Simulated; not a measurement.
# Rh6B2Tb2, PBE: a self-consistent calculation at fixed positions

Program: an electronic-structure code (development build), plane waves with its own PAW datasets. The cell matches entry 1511315 of the Crystallography Open Database, at 0.963 times its volume per atom.

## Input

Lengths are in Å, energies in eV and positions fractional. Keys for the starting density, mixing and convergence are left out.

```yaml
crystal:
  lattice:
    - [8.2463544, 0.0, 0.0]
    - [0.0, 4.1231772, 0.0]
    - [0.0, 0.0, 4.1231772]
  atoms:
    - { symbol: Rh, position: [0.0, 0.5, 0.5] }
    - { symbol: Rh, position: [0.5, 0.5, 0.5] }
    - { symbol: Rh, position: [0.25, 0.0, 0.5] }
    - { symbol: Rh, position: [0.75, 0.0, 0.5] }
    - { symbol: Rh, position: [0.25, 0.5, 0.0] }
    - { symbol: Rh, position: [0.75, 0.5, 0.0] }
    - { symbol: B, position: [0.25, 0.5, 0.5] }
    - { symbol: B, position: [0.75, 0.5, 0.5] }
    - { symbol: Tb, position: [0.0, 0.0, 0.0] }
    - { symbol: Tb, position: [0.5, 0.0, 0.0] }
kpoints:
  mp_grid: { grid: [3, 5, 5], shift: [0.0, 0.5, 0.5] }
magnetization:
  spin_polarized: true
scf:
  occupations: { method: fermi_dirac }
hamiltonian:
  pseudopotentials: { kind: paw }
  xc: pbe
basis:
  ecutwfc: 420
```

## Result

- Free energy: -58624.0287 eV per cell, -5862.4029 eV per atom (its zero depends on the PAW datasets)
- Energy extrapolated to zero smearing: -58623.7755 eV per cell
- Valence electrons: 146
- k-points at the start of the run: 12
- Spin: collinear
- Total spin moment of the cell: about 12.7 μB

Electrons near each atom are the smooth valence density's integral over a sphere (radii in Å: Rh 1.40, B 1.15, Tb 1.40). The spheres may overlap, only waves up to 11 Å⁻¹ are summed, and the values aren't ionic charges. The spin moments are the program's own, from other spheres that don't overlap.

| Atom | Electrons | Spin moment, μB |
|---|---|---|
| Rh 1 | 16.59 | 0.08 |
| Rh 2 | 16.59 | 0.08 |
| Rh 3 | 16.59 | 0.08 |
| Rh 4 | 16.59 | 0.08 |
| Rh 5 | 16.59 | 0.08 |
| Rh 6 | 16.59 | 0.08 |
| B 7 | 3.59 | 0.00 |
| B 8 | 3.59 | 0.00 |
| Tb 9 | 16.91 | 6.02 |
| Tb 10 | 16.91 | 6.02 |

Long-wave Fourier components of the smooth valence density, as its integral over the cell times exp(-iG·r), in electrons:

| h k l | d, Å | Re | Im |
|---|---|---|---|
| 0 0 1 | 4.123 | -2.00 | 0.00 |
| 0 1 0 | 4.123 | -2.00 | 0.00 |
| 2 0 0 | 4.123 | -2.01 | 0.00 |
| 0 1 1 | 2.916 | 4.10 | 0.00 |
| 0 1 -1 | 2.916 | 4.10 | 0.00 |
| 2 0 1 | 2.916 | 4.10 | 0.00 |
| 2 0 -1 | 2.916 | 4.10 | 0.00 |
| 2 1 0 | 2.916 | 4.10 | 0.00 |
| 2 -1 0 | 2.916 | 4.10 | 0.00 |
| 2 1 1 | 2.381 | 67.5 | 0.00 |
| 2 1 -1 | 2.381 | 67.5 | 0.00 |
| 2 -1 1 | 2.381 | 67.5 | 0.00 |
| 2 -1 -1 | 2.381 | 67.5 | 0.00 |
| 0 0 2 | 2.062 | 58.6 | 0.00 |

This state isn't known to be the ground state. An open f shell has many self-consistent states, and a run often ends in a higher one.
